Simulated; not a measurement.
# Ti3S6Li3, a composed functional: a self-consistent calculation at fixed positions

Program: an electronic-structure code (development build), plane waves with its own PAW datasets. The cell is a slab in vacuum. It was generated, and needn't be a real material.

## Input

Lengths are in Å, energies in eV and positions fractional. Keys for the starting density, mixing and convergence are left out.

```yaml
crystal:
  lattice:
    - [6.720954, 0.0, 0.0]
    - [-2.787596, 5.51635, 0.0]
    - [0.0, 0.0, 15.428753]
  atoms:
    - { symbol: Ti, position: [0.959808, 0.17838, 0.03866] }
    - { symbol: Ti, position: [0.801826, 0.560219, 0.146132] }
    - { symbol: Ti, position: [0.789045, 0.075765, 0.256618] }
    - { symbol: S, position: [0.225581, 0.958399, 0.06783] }
    - { symbol: S, position: [0.146383, 0.439347, 0.187607] }
    - { symbol: S, position: [0.029569, 0.8621, 0.281739] }
    - { symbol: S, position: [0.772447, 0.401583, 0.028086] }
    - { symbol: S, position: [0.670277, 0.860852, 0.102123] }
    - { symbol: S, position: [0.533531, 0.293245, 0.237766] }
    - { symbol: Li, position: [0.443519, 0.424846, 0.094014] }
    - { symbol: Li, position: [0.342142, 0.818409, 0.197696] }
    - { symbol: Li, position: [0.217651, 0.254368, 0.297297] }
kpoints:
  mp_grid: { grid: [3, 3, 1], shift: [0.5, 0.0, 0.0] }
magnetization:
  spin_polarized: false
scf:
  occupations: { method: fermi_dirac }
  lower_state_search: "off"
hamiltonian:
  pseudopotentials: { kind: paw }
  xc: { exchange: r2scan, correlation: pbe }
basis:
  ecutwfc: 500
```

## Result

- Free energy: -13572.5089 eV per cell, -1131.0424 eV per atom (its zero depends on the PAW datasets)
- Energy extrapolated to zero smearing: -13572.3933 eV per cell
- Valence electrons: 81
- k-points at the start of the run: 5
- Spin: not polarised

Electrons near each atom are the smooth valence density's integral over a sphere (radii in Å: Ti 1.40, S 1.32, Li 1.40). The spheres may overlap, only waves up to 11 Å⁻¹ are summed, and the values aren't ionic charges.

| Atom | Electrons |
|---|---|
| Ti 1 | 10.80 |
| Ti 2 | 11.20 |
| Ti 3 | 10.55 |
| S 4 | 5.21 |
| S 5 | 5.42 |
| S 6 | 5.33 |
| S 7 | 5.69 |
| S 8 | 5.49 |
| S 9 | 5.45 |
| Li 10 | 3.03 |
| Li 11 | 3.12 |
| Li 12 | 3.32 |

Long-wave Fourier components of the smooth valence density, as its integral over the cell times exp(-iG·r), in electrons:

| h k l | d, Å | Re | Im |
|---|---|---|---|
| 0 0 1 | 15.429 | 37.8 | -54.9 |
| 0 0 2 | 7.714 | -11.5 | -31.1 |
| 1 0 0 | 5.999 | 14.6 | 17.1 |
| 1 0 1 | 5.591 | 18.9 | 2.35 |
| 1 0 -1 | 5.591 | -3.15 | 16.7 |
| 0 1 0 | 5.516 | 4.02 | -11.5 |
| 1 -1 0 | 5.472 | 1.89 | 1.21 |
| 0 1 1 | 5.194 | -7.58 | -8.95 |
| 0 1 -1 | 5.194 | 2.45 | -3.12 |
| 1 -1 1 | 5.157 | -0.41 | -1.13 |
| 1 -1 -1 | 5.157 | -0.70 | 2.39 |
| 0 0 3 | 5.143 | -0.38 | -1.04 |
| 1 0 2 | 4.735 | 11.6 | -3.84 |
| 1 0 -2 | 4.735 | -4.80 | 0.55 |

This state isn't known to be the ground state.
